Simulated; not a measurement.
# Bi4Fe4O12, PBE +U: a self-consistent calculation at fixed positions

Program: an electronic-structure code (development build), plane waves with its own PAW datasets. The cell matches entry 2102912 of the Crystallography Open Database, at 0.972 times its volume per atom.

## Input

Lengths are in Å, energies in eV and positions fractional. Keys for the starting density, mixing and convergence are left out.

```yaml
crystal:
  lattice:
    - [0.0, 3.19778632, 9.18970121]
    - [5.53873587, 0.0, 0.0]
    - [0.0, -3.19778632, 4.5948506]
  atoms:
    - { symbol: Bi, position: [0.0, 0.0, 0.0] }
    - { symbol: Bi, position: [0.5, 0.5, 0.0] }
    - { symbol: Bi, position: [0.0, 0.5, 0.5] }
    - { symbol: Bi, position: [0.5, 0.0, 0.5] }
    - { symbol: Fe, position: [0.22083, 0.0, 0.22083] }
    - { symbol: Fe, position: [0.72083, 0.5, 0.22083] }
    - { symbol: Fe, position: [0.22083, 0.5, 0.72083] }
    - { symbol: Fe, position: [0.72083, 0.0, 0.72083] }
    - { symbol: O, position: [0.46151, 0.93935, 0.93496] }
    - { symbol: O, position: [0.96151, 0.43935, 0.93496] }
    - { symbol: O, position: [0.16791, 0.76705, 0.52216] }
    - { symbol: O, position: [0.66791, 0.26705, 0.52216] }
    - { symbol: O, position: [0.22856, 0.2936, 0.40086] }
    - { symbol: O, position: [0.72856, 0.7936, 0.40086] }
    - { symbol: O, position: [0.22856, 0.2064, 0.90086] }
    - { symbol: O, position: [0.72856, 0.7064, 0.90086] }
    - { symbol: O, position: [0.46151, 0.56065, 0.43496] }
    - { symbol: O, position: [0.96151, 0.06065, 0.43496] }
    - { symbol: O, position: [0.16791, 0.73295, 0.02216] }
    - { symbol: O, position: [0.66791, 0.23295, 0.02216] }
kpoints:
  mp_grid: { grid: [3, 3, 4], shift: [0.0, 0.5, 0.0] }
magnetization:
  spin_polarized: true
scf:
  occupations: { method: fermi_dirac }
hamiltonian:
  pseudopotentials: { kind: paw }
  xc: pbe
  hubbard:
    projectors: all-electron-ortho-atomic
    sites: [{ species: Fe, l: d, u_eff: 4.24 }]
basis:
  ecutwfc: 420
```

## Result

- Free energy: -74304.5493 eV per cell, -3715.2275 eV per atom (its zero depends on the PAW datasets)
- Energy extrapolated to zero smearing: -74304.5493 eV per cell
- Valence electrons: 196
- k-points at the start of the run: 19 (the crystal's symmetry wasn't imposed)
- Spin: collinear
- Total spin moment of the cell: about 0.0 μB

Electrons near each atom are the smooth valence density's integral over a sphere (radii in Å: Bi 1.40, Fe 1.40, O 0.95). The spheres may overlap, only waves up to 11 Å⁻¹ are summed, and the values aren't ionic charges. The spin moments are the program's own, from other spheres that don't overlap.

| Atom | Electrons | Spin moment, μB |
|---|---|---|
| Bi 1 | 12.68 | 0.00 |
| Bi 2 | 12.68 | 0.00 |
| Bi 3 | 12.68 | 0.00 |
| Bi 4 | 12.68 | 0.00 |
| Fe 5 | 15.95 | 3.78 |
| Fe 6 | 15.95 | 3.78 |
| Fe 7 | 15.95 | -3.78 |
| Fe 8 | 15.95 | -3.78 |
| O 9 | 5.71 | 0.05 |
| O 10 | 5.71 | 0.05 |
| O 11 | 5.71 | 0.05 |
| O 12 | 5.71 | 0.05 |
| O 13 | 5.71 | 0.05 |
| O 14 | 5.71 | 0.05 |
| O 15 | 5.71 | -0.05 |
| O 16 | 5.71 | -0.05 |
| O 17 | 5.71 | -0.05 |
| O 18 | 5.71 | -0.05 |
| O 19 | 5.71 | -0.05 |
| O 20 | 5.71 | -0.05 |

Long-wave Fourier components of the smooth valence density, as its integral over the cell times exp(-iG·r), in electrons:

| h k l | d, Å | Re | Im |
|---|---|---|---|
| 1 1 1 | 3.937 | -19.9 | -31.6 |
| 1 -1 1 | 3.937 | -19.9 | -31.6 |
| 2 0 0 | 3.937 | -19.9 | -31.6 |
| 3 1 1 | 2.799 | 52.0 | 16.7 |
| 3 -1 1 | 2.799 | 52.0 | 16.7 |
| 2 0 2 | 2.799 | 52.0 | 16.7 |
| 0 2 0 | 2.769 | 52.5 | 0.00 |
| 1 1 -1 | 2.769 | 52.5 | 0.00 |
| 1 -1 -1 | 2.769 | 52.5 | 0.00 |
| 2 2 1 | 2.372 | -16.6 | 13.3 |
| 2 -2 1 | 2.372 | 16.6 | -13.3 |
| 3 1 0 | 2.372 | 16.6 | -13.3 |
| 3 -1 0 | 2.372 | -16.6 | 13.3 |
| 1 1 2 | 2.372 | 16.6 | -13.3 |

This state isn't known to be the ground state.
